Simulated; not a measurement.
# N2C2OH6, r2SCAN: a self-consistent calculation at fixed positions

Program: an electronic-structure code (development build), plane waves with its own PAW datasets. The system is an isolated atom, molecule or cluster in a periodic box.

## Input

Lengths are in Å, energies in eV and positions fractional. Keys for the starting density, mixing and convergence are left out.

```yaml
crystal:
  lattice:
    - [13.151247, 0.0, 0.0]
    - [0.0, 11.882641, 0.0]
    - [0.0, 0.0, 11.590265]
  atoms:
    - { symbol: "N", position: [0.524136747, 0.573814363, 0.492914228] }
    - { symbol: C, position: [0.596204408, 0.548383607, 0.438767205] }
    - { symbol: "N", position: [0.641590134, 0.426780931, 0.427785111] }
    - { symbol: C, position: [0.454058278, 0.484825632, 0.548402042] }
    - { symbol: O, position: [0.39655287, 0.433414982, 0.456653718] }
    - { symbol: H, position: [0.645052474, 0.612390764, 0.401151707] }
    - { symbol: H, position: [0.579813936, 0.387609236, 0.397387061] }
    - { symbol: H, position: [0.649780623, 0.408256696, 0.508396286] }
    - { symbol: H, position: [0.407153692, 0.52509433, 0.602612939] }
    - { symbol: H, position: [0.507214852, 0.421510349, 0.586290638] }
    - { symbol: H, position: [0.350219377, 0.479836647, 0.426809711] }
kpoints:
  mp_grid: { grid: [1, 1, 1], shift: [0.0, 0.0, 0.0] }
magnetization:
  spin_polarized: false
scf:
  occupations: { method: fermi_dirac }
  lower_state_search: "off"
hamiltonian:
  pseudopotentials: { kind: paw }
  xc: r2scan
basis:
  ecutwfc: 500
```

## Result

- Free energy: -1935.2301 eV per cell, -175.9300 eV per atom (its zero depends on the PAW datasets)
- Energy extrapolated to zero smearing: -1935.2301 eV per cell
- Valence electrons: 30
- k-points at the start of the run: 1
- Spin: not polarised

Electrons near each atom are the smooth valence density's integral over a sphere (radii in Å: N 1.02, C 1.06, O 0.95, H 0.66). The spheres may overlap, only waves up to 11 Å⁻¹ are summed, and the values aren't ionic charges.

| Atom | Electrons |
|---|---|
| N 1 | 5.57 |
| C 2 | 5.05 |
| N 3 | 5.44 |
| C 4 | 4.73 |
| O 5 | 6.04 |
| H 6 | 0.89 |
| H 7 | 1.00 |
| H 8 | 1.07 |
| H 9 | 1.01 |
| H 10 | 0.86 |
| H 11 | 1.27 |

Long-wave Fourier components of the smooth valence density, as its integral over the cell times exp(-iG·r), in electrons:

| h k l | d, Å | Re | Im |
|---|---|---|---|
| 1 0 0 | 13.151 | -23.9 | 2.89 |
| 0 1 0 | 11.883 | -26.6 | -2.57 |
| 0 0 1 | 11.590 | -27.1 | -4.78 |
| 1 1 0 | 8.817 | 20.6 | -0.89 |
| 1 -1 0 | 8.817 | 21.9 | -3.46 |
| 1 0 1 | 8.695 | 24.3 | 0.66 |
| 1 0 -1 | 8.695 | 19.2 | -5.31 |
| 0 1 1 | 8.297 | 23.1 | 6.22 |
| 0 1 -1 | 8.297 | 25.0 | -1.81 |
| 1 1 1 | 7.017 | -20.3 | -1.76 |
| 1 1 -1 | 7.017 | -17.0 | 3.14 |
| 1 -1 1 | 7.017 | -22.7 | 0.28 |
| 1 -1 -1 | 7.017 | -17.2 | 5.25 |
| 2 0 0 | 6.576 | 10.2 | -2.61 |

This state isn't known to be the ground state.
